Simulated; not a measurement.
# Pt6B2Pr2, LDA: a self-consistent calculation at fixed positions

Program: an electronic-structure code (development build), plane waves with its own PAW datasets. The cell is strained, with displaced atoms. It was generated, and needn't be a real material.

## Input

Lengths are in Å, energies in eV and positions fractional. Keys for the starting density, mixing and convergence are left out.

```yaml
crystal:
  lattice:
    - [7.931759, -0.010943, 0.012228]
    - [-0.005471, 3.986866, -0.01672]
    - [0.007745, -0.021181, 5.030581]
  atoms:
    - { symbol: Pt, position: [0.999985, 0.490554, 0.507243] }
    - { symbol: Pt, position: [0.499585, 0.501173, 0.49586] }
    - { symbol: Pt, position: [0.250553, 0.007602, 0.503552] }
    - { symbol: Pt, position: [0.749137, 0.992894, 0.493944] }
    - { symbol: B, position: [0.259389, 0.510757, 0.652719] }
    - { symbol: B, position: [0.748555, 0.520667, 0.673407] }
    - { symbol: Pr, position: [0.001696, 0.007982, 0.000916] }
    - { symbol: Pr, position: [0.491125, 0.987894, 0.997377] }
    - { symbol: Pt, position: [0.251157, 0.509376, 0.124951] }
    - { symbol: Pt, position: [0.741006, 0.491492, 0.097004] }
kpoints:
  mp_grid: { grid: [3, 5, 4], shift: [0.5, 0.5, 0.0] }
magnetization:
  spin_polarized: false
scf:
  occupations: { method: fermi_dirac }
  lower_state_search: "off"
hamiltonian:
  pseudopotentials: { kind: paw }
  xc: lda
basis:
  ecutwfc: 420
```

## Result

- Free energy: -87281.1548 eV per cell, -8728.1155 eV per atom (its zero depends on the PAW datasets)
- Energy extrapolated to zero smearing: -87280.7220 eV per cell
- Valence electrons: 140
- k-points at the start of the run: 31
- Spin: not polarised

Electrons near each atom are the smooth valence density's integral over a sphere (radii in Å: Pt 1.40, B 1.15, Pr 1.40). The spheres may overlap, only waves up to 11 Å⁻¹ are summed, and the values aren't ionic charges.

| Atom | Electrons |
|---|---|
| Pt 1 | 17.19 |
| Pt 2 | 17.30 |
| Pt 3 | 17.28 |
| Pt 4 | 17.19 |
| B 5 | 3.17 |
| B 6 | 3.14 |
| Pr 7 | 10.51 |
| Pr 8 | 10.56 |
| Pt 9 | 17.25 |
| Pt 10 | 17.24 |

Long-wave Fourier components of the smooth valence density, as its integral over the cell times exp(-iG·r), in electrons:

| h k l | d, Å | Re | Im |
|---|---|---|---|
| 1 0 0 | 7.932 | -1.37 | -0.81 |
| 0 0 1 | 5.030 | -20.3 | -15.0 |
| 1 0 1 | 4.254 | -1.69 | 2.45 |
| 1 0 -1 | 4.242 | 0.66 | 0.03 |
| 0 1 0 | 3.987 | -14.9 | -0.07 |
| 2 0 0 | 3.966 | -14.9 | -0.39 |
| 1 -1 0 | 3.566 | 0.67 | 1.30 |
| 1 1 0 | 3.558 | 1.00 | -2.10 |
| 0 1 -1 | 3.137 | -4.01 | -10.9 |
| 2 0 1 | 3.119 | -4.80 | 11.8 |
| 0 1 1 | 3.112 | -4.16 | 12.1 |
| 2 0 -1 | 3.110 | -3.34 | -12.8 |
| 1 -1 1 | 2.921 | 0.74 | -2.12 |
| 1 1 -1 | 2.913 | 0.31 | 0.35 |

This state isn't known to be the ground state.
